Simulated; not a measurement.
# SrCd2Te2, PBE: a self-consistent calculation at fixed positions

Program: an electronic-structure code (development build), plane waves with its own PAW datasets. The cell is a known structure type with other elements put in, at an estimated volume. It was generated, and needn't be a real material.

## Input

Lengths are in Å, energies in eV and positions fractional. Keys for the starting density, mixing and convergence are left out.

```yaml
crystal:
  lattice:
    - [2.447579, 4.239327, 0.0]
    - [-2.447579, 4.239327, 0.0]
    - [0.0, 0.0, 8.131221]
  atoms:
    - { symbol: Sr, position: [0.0, 0.0, 0.0] }
    - { symbol: Cd, position: [0.3333, 0.3334, 0.6308] }
    - { symbol: Cd, position: [0.6667, 0.6666, 0.3692] }
    - { symbol: Te, position: [0.3333, 0.3334, 0.2508] }
    - { symbol: Te, position: [0.6667, 0.6666, 0.7492] }
kpoints:
  mp_grid: { grid: [4, 4, 3], shift: [0.0, 0.0, 0.0] }
magnetization:
  spin_polarized: false
scf:
  occupations: { method: fermi_dirac }
  lower_state_search: "off"
hamiltonian:
  pseudopotentials: { kind: paw }
  xc: pbe
basis:
  ecutwfc: 420
```

## Result

- Free energy: -34015.5573 eV per cell, -6803.1115 eV per atom (its zero depends on the PAW datasets)
- Energy extrapolated to zero smearing: -34015.5061 eV per cell
- Valence electrons: 82
- k-points at the start of the run: 17
- Spin: not polarised

Electrons near each atom are the smooth valence density's integral over a sphere (radii in Å: Sr 1.40, Cd 1.40, Te 1.40). The spheres may overlap, only waves up to 11 Å⁻¹ are summed, and the values aren't ionic charges.

| Atom | Electrons |
|---|---|
| Sr 1 | 7.97 |
| Cd 2 | 18.68 |
| Cd 3 | 18.68 |
| Te 4 | 14.12 |
| Te 5 | 14.12 |

Long-wave Fourier components of the smooth valence density, as its integral over the cell times exp(-iG·r), in electrons:

| h k l | d, Å | Re | Im |
|---|---|---|---|
| 0 0 1 | 8.131 | -17.1 | 0.00 |
| 0 1 0 | 4.239 | -21.8 | 0.00 |
| 1 0 0 | 4.239 | -21.7 | 0.00 |
| 1 1 0 | 4.239 | -21.7 | 0.00 |
| 0 0 2 | 4.066 | -19.7 | 0.00 |
| 0 1 1 | 3.759 | 16.3 | 0.00 |
| 0 1 -1 | 3.759 | 16.1 | 0.00 |
| 1 0 1 | 3.759 | 16.3 | 0.00 |
| 1 0 -1 | 3.759 | 16.1 | 0.00 |
| 1 1 1 | 3.759 | 16.1 | 0.00 |
| 1 1 -1 | 3.759 | 16.3 | 0.00 |
| 0 1 2 | 2.934 | -8.10 | 0.00 |
| 0 1 -2 | 2.934 | 37.4 | 0.00 |
| 1 0 2 | 2.934 | -8.12 | 0.00 |

This state isn't known to be the ground state.
